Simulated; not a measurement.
# Bi2, PBE: a self-consistent calculation at fixed positions

Program: an electronic-structure code (development build), plane waves with its own PAW datasets. The cell matches entry 9012437 of the Crystallography Open Database, at 1.026 times its volume per atom.

## Input

Lengths are in Å, energies in eV and positions fractional. Keys for the starting density, mixing and convergence are left out.

```yaml
crystal:
  lattice:
    - [4.5761495, 0.0, 0.0]
    - [-2.28807475, 3.96306125, 0.0]
    - [0.0, 0.0, 11.93972392]
  atoms:
    - { symbol: Bi, position: [0.33333, 0.66667, 0.25] }
    - { symbol: Bi, position: [0.66666, 0.33333, 0.75] }
kpoints:
  mp_grid: { grid: [5, 5, 2], shift: [0.0, 0.0, 0.0] }
magnetization:
  spin_polarized: false
scf:
  occupations: { method: fermi_dirac, width: 0.0951 }
  lower_state_search: "off"
hamiltonian:
  pseudopotentials: { kind: paw }
  xc: pbe
basis:
  ecutwfc: 420
```

## Result

- Free energy: -24788.4621 eV per cell, -12394.2310 eV per atom (its zero depends on the PAW datasets)
- Energy extrapolated to zero smearing: -24788.3265 eV per cell
- Valence electrons: 30
- k-points at the start of the run: 10
- Spin: not polarised

Electrons near each atom are the smooth valence density's integral over a sphere (radii in Å: Bi 1.40). The spheres may overlap, only waves up to 11 Å⁻¹ are summed, and the values aren't ionic charges.

| Atom | Electrons |
|---|---|
| Bi 1 | 12.57 |
| Bi 2 | 12.57 |

Long-wave Fourier components of the smooth valence density, as its integral over the cell times exp(-iG·r), in electrons:

| h k l | d, Å | Re | Im |
|---|---|---|---|
| 0 0 2 | 5.970 | -24.7 | 0.00 |
| 1 0 0 | 3.963 | -9.93 | 0.00 |
| 1 -1 0 | 3.963 | -9.93 | 0.00 |
| 0 1 0 | 3.963 | -9.93 | 0.00 |
| 1 0 1 | 3.761 | -16.6 | 0.00 |
| 1 0 -1 | 3.761 | 16.6 | 0.00 |
| 1 -1 1 | 3.761 | 16.6 | 0.00 |
| 1 -1 -1 | 3.761 | -16.6 | 0.00 |
| 0 1 1 | 3.761 | 16.6 | 0.00 |
| 0 1 -1 | 3.761 | -16.6 | 0.00 |
| 1 0 2 | 3.302 | 8.59 | 0.00 |
| 1 0 -2 | 3.302 | 8.59 | 0.00 |
| 1 -1 2 | 3.302 | 8.59 | 0.00 |
| 1 -1 -2 | 3.302 | 8.59 | 0.00 |

This state isn't known to be the ground state.
